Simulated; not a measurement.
# As2Cd2CaP, BLYP with spin-orbit coupling: a self-consistent calculation at fixed positions

Program: an electronic-structure code (development build), plane waves with its own PAW datasets. The cell is a crystal's, with a point defect. It was generated, and needn't be a real material.

## Input

Lengths are in Å, energies in eV and positions fractional. Keys for the starting density, mixing and convergence are left out.

```yaml
crystal:
  lattice:
    - [4.653658, -0.01506, 0.089924]
    - [-2.339871, 4.034303, -0.014472]
    - [0.147123, 0.0576, 7.531481]
  atoms:
    - { symbol: As, position: [0.309947, 0.643166, 0.221546] }
    - { symbol: As, position: [0.684158, 0.361306, 0.768965] }
    - { symbol: Cd, position: [0.308073, 0.690405, 0.641167] }
    - { symbol: Cd, position: [0.668623, 0.346057, 0.343044] }
    - { symbol: Ca, position: [0.008829, 0.018672, 0.016852] }
    - { symbol: P, position: [0.94894, 0.95884, 0.551818] }
kpoints:
  mp_grid: { grid: [5, 5, 3], shift: [0.5, 0.0, 0.5] }
magnetization:
  noncollinear: true
  spin_orbit: true
scf:
  occupations: { method: methfessel_paxton, width: 0.0586 }
hamiltonian:
  pseudopotentials: { kind: paw_fr }
  xc: blyp
total_charge: 2
basis:
  ecutwfc: 420
```

## Result

- Free energy: -28882.1356 eV per cell, -4813.6893 eV per atom (its zero depends on the PAW datasets)
- Energy extrapolated to zero smearing: -28882.1355 eV per cell
- Valence electrons: 83
- k-points at the start of the run: 38
- Spin: spinor wavefunctions, with every site's spin moment under 0.01 μB

Electrons near each atom are the smooth valence density's integral over a sphere (radii in Å: As 1.40, Cd 1.40, Ca 1.40, P 1.39). The spheres may overlap, only waves up to 11 Å⁻¹ are summed, and the values aren't ionic charges.

| Atom | Electrons |
|---|---|
| As 1 | 13.77 |
| As 2 | 13.69 |
| Cd 3 | 18.66 |
| Cd 4 | 18.55 |
| Ca 5 | 8.24 |
| P 6 | 3.96 |

Long-wave Fourier components of the smooth valence density, as its integral over the cell times exp(-iG·r), in electrons:

| h k l | d, Å | Re | Im |
|---|---|---|---|
| 0 0 1 | 7.527 | -13.1 | -0.63 |
| 1 -1 0 | 4.040 | -20.1 | -3.25 |
| 0 1 0 | 4.026 | -20.2 | 1.84 |
| 1 0 0 | 4.015 | -12.9 | -0.71 |
| 0 0 2 | 3.763 | -22.5 | -5.16 |
| 1 0 1 | 3.605 | 11.4 | 1.55 |
| 1 -1 1 | 3.599 | 13.5 | -0.55 |
| 0 1 1 | 3.573 | 5.83 | -0.16 |
| 0 1 -1 | 3.528 | 14.2 | -5.33 |
| 1 -1 -1 | 3.521 | 12.5 | 4.18 |
| 1 0 -1 | 3.484 | 9.12 | -1.64 |
| 1 0 2 | 2.804 | -10.4 | -4.87 |
| 1 -1 2 | 2.790 | 42.9 | 6.49 |
| 0 1 2 | 2.771 | 46.9 | -1.88 |

This state isn't known to be the ground state.
